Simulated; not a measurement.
# BaCrB2O6, a composed functional: a self-consistent calculation at fixed positions

Program: an electronic-structure code (development build), plane waves with its own PAW datasets. The cell is a known structure type with other elements put in, then strained and with its atoms displaced. It was generated, and needn't be a real material.

## Input

Lengths are in Å, energies in eV and positions fractional. Keys for the starting density, mixing and convergence are left out.

```yaml
crystal:
  lattice:
    - [2.407305, 4.245886, -0.027569]
    - [-2.454443, 4.273102, 0.004327]
    - [-2.473428, 1.418838, 5.310851]
  atoms:
    - { symbol: Ba, position: [0.986594, 0.025549, 0.991023] }
    - { symbol: Cr, position: [0.484027, 0.989856, 0.518276] }
    - { symbol: B, position: [0.791281, 0.473455, 0.305471] }
    - { symbol: B, position: [0.255859, 0.4756, 0.721348] }
    - { symbol: O, position: [0.0531, 0.31666, 0.290869] }
    - { symbol: O, position: [0.624917, 0.799026, 0.280889] }
    - { symbol: O, position: [0.611266, 0.31244, 0.297862] }
    - { symbol: O, position: [0.910275, 0.716219, 0.715129] }
    - { symbol: O, position: [0.353478, 0.21758, 0.703726] }
    - { symbol: O, position: [0.447696, 0.637968, 0.719847] }
kpoints:
  mp_grid: { grid: [5, 5, 4], shift: [0.5, 0.0, 0.0] }
magnetization:
  spin_polarized: false
scf:
  occupations: { method: fermi_dirac }
  lower_state_search: "off"
hamiltonian:
  pseudopotentials: { kind: paw }
  xc:
    exchange: { pbe: { weight: 1.0, kappa: 0.525, mu: 0.1447 } }
    correlation: pbesol
basis:
  ecutwfc: 420
```

## Result

- Free energy: -12917.2620 eV per cell, -1291.7262 eV per atom (its zero depends on the PAW datasets)
- Energy extrapolated to zero smearing: -12917.1548 eV per cell
- Valence electrons: 66
- k-points at the start of the run: 51
- Spin: not polarised

Electrons near each atom are the smooth valence density's integral over a sphere (radii in Å: Ba 1.40, Cr 1.40, B 1.15, O 0.95). The spheres may overlap, only waves up to 11 Å⁻¹ are summed, and the values aren't ionic charges.

| Atom | Electrons |
|---|---|
| Ba 1 | 7.38 |
| Cr 2 | 15.16 |
| B 3 | 6.61 |
| B 4 | 5.64 |
| O 5 | 6.14 |
| O 6 | 5.91 |
| O 7 | 5.77 |
| O 8 | 5.81 |
| O 9 | 6.15 |
| O 10 | 5.83 |

Long-wave Fourier components of the smooth valence density, as its integral over the cell times exp(-iG·r), in electrons:

| h k l | d, Å | Re | Im |
|---|---|---|---|
| 0 0 1 | 5.298 | -14.1 | 1.76 |
| 1 1 0 | 4.120 | -13.1 | -2.69 |
| 0 1 1 | 4.108 | -11.6 | 0.41 |
| 1 0 0 | 4.048 | -11.5 | 1.68 |
| 1 1 1 | 3.745 | 7.28 | 0.28 |
| 1 0 -1 | 3.737 | 5.52 | 2.98 |
| 0 1 0 | 3.729 | 6.23 | -1.24 |
| 1 1 -1 | 2.914 | 21.5 | 2.15 |
| 0 1 2 | 2.913 | 22.0 | -2.42 |
| 1 0 1 | 2.867 | 22.1 | -1.22 |
| 0 0 2 | 2.649 | -12.7 | -0.94 |
| 1 0 -2 | 2.553 | 2.96 | -4.83 |
| 1 1 2 | 2.541 | 3.07 | 2.31 |
| 0 1 -1 | 2.534 | 2.15 | -0.17 |

This state isn't known to be the ground state.
